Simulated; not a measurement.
# Dy2C4Ni2, PBE: a self-consistent calculation at fixed positions

Program: an electronic-structure code (development build), plane waves with its own PAW datasets. The cell is strained, with displaced atoms. It was generated, and needn't be a real material.

## Input

Lengths are in Å, energies in eV and positions fractional. Keys for the starting density, mixing and convergence are left out.

```yaml
crystal:
  lattice:
    - [-6.981908, -0.130426, 0.133836]
    - [-0.097905, -2.259688, 3.13172]
    - [-0.015471, 2.201506, 3.088311]
  atoms:
    - { symbol: Dy, position: [0.001206, 0.996937, 0.011106] }
    - { symbol: Dy, position: [0.501636, 0.003233, 0.993895] }
    - { symbol: C, position: [0.252515, 0.141423, 0.463235] }
    - { symbol: C, position: [0.750033, 0.148263, 0.455013] }
    - { symbol: C, position: [0.255845, 0.462424, 0.148893] }
    - { symbol: C, position: [0.754409, 0.461945, 0.140887] }
    - { symbol: Ni, position: [0.249995, 0.617199, 0.62023] }
    - { symbol: Ni, position: [0.754857, 0.60679, 0.625465] }
kpoints:
  mp_grid: { grid: [3, 5, 5], shift: [0.0, 0.5, 0.0] }
magnetization:
  spin_polarized: true
scf:
  occupations: { method: fermi_dirac }
hamiltonian:
  pseudopotentials: { kind: paw }
  xc: pbe
basis:
  ecutwfc: 420
```

## Result

- Free energy: -33896.0633 eV per cell, -4237.0079 eV per atom (its zero depends on the PAW datasets)
- Energy extrapolated to zero smearing: -33895.8900 eV per cell
- Valence electrons: 92
- k-points at the start of the run: 38
- Spin: collinear
- Total spin moment of the cell: about 9.4 μB

Electrons near each atom are the smooth valence density's integral over a sphere (radii in Å: Dy 1.40, C 1.06, Ni 1.38). The spheres may overlap, only waves up to 11 Å⁻¹ are summed, and the values aren't ionic charges. The spin moments are the program's own, from other spheres that don't overlap.

| Atom | Electrons | Spin moment, μB |
|---|---|---|
| Dy 1 | 17.91 | 4.67 |
| Dy 2 | 17.90 | 4.67 |
| C 3 | 4.13 | -0.01 |
| C 4 | 4.14 | -0.01 |
| C 5 | 4.15 | -0.01 |
| C 6 | 4.21 | -0.01 |
| Ni 7 | 18.40 | 0.02 |
| Ni 8 | 18.39 | 0.02 |

Long-wave Fourier components of the smooth valence density, as its integral over the cell times exp(-iG·r), in electrons:

| h k l | d, Å | Re | Im |
|---|---|---|---|
| 1 0 0 | 6.975 | 0.43 | 0.04 |
| 0 1 0 | 3.654 | 4.05 | 13.5 |
| 0 0 1 | 3.592 | 5.26 | 14.4 |
| 2 0 0 | 3.487 | -11.9 | 0.83 |
| 1 1 0 | 3.308 | 0.46 | 0.19 |
| 1 0 -1 | 3.204 | 0.00 | 1.59 |
| 1 0 1 | 3.183 | -0.59 | -0.59 |
| 1 -1 0 | 3.170 | -1.13 | -1.46 |
| 0 1 1 | 3.108 | 20.6 | -22.1 |
| 1 1 1 | 2.879 | 0.14 | -0.92 |
| 1 -1 -1 | 2.801 | 0.02 | 1.63 |
| 2 1 0 | 2.591 | 42.6 | -13.5 |
| 2 0 -1 | 2.513 | 41.0 | 12.8 |
| 2 0 1 | 2.492 | 40.1 | -14.4 |

This state isn't known to be the ground state. An open f shell has many self-consistent states, and a run often ends in a higher one.
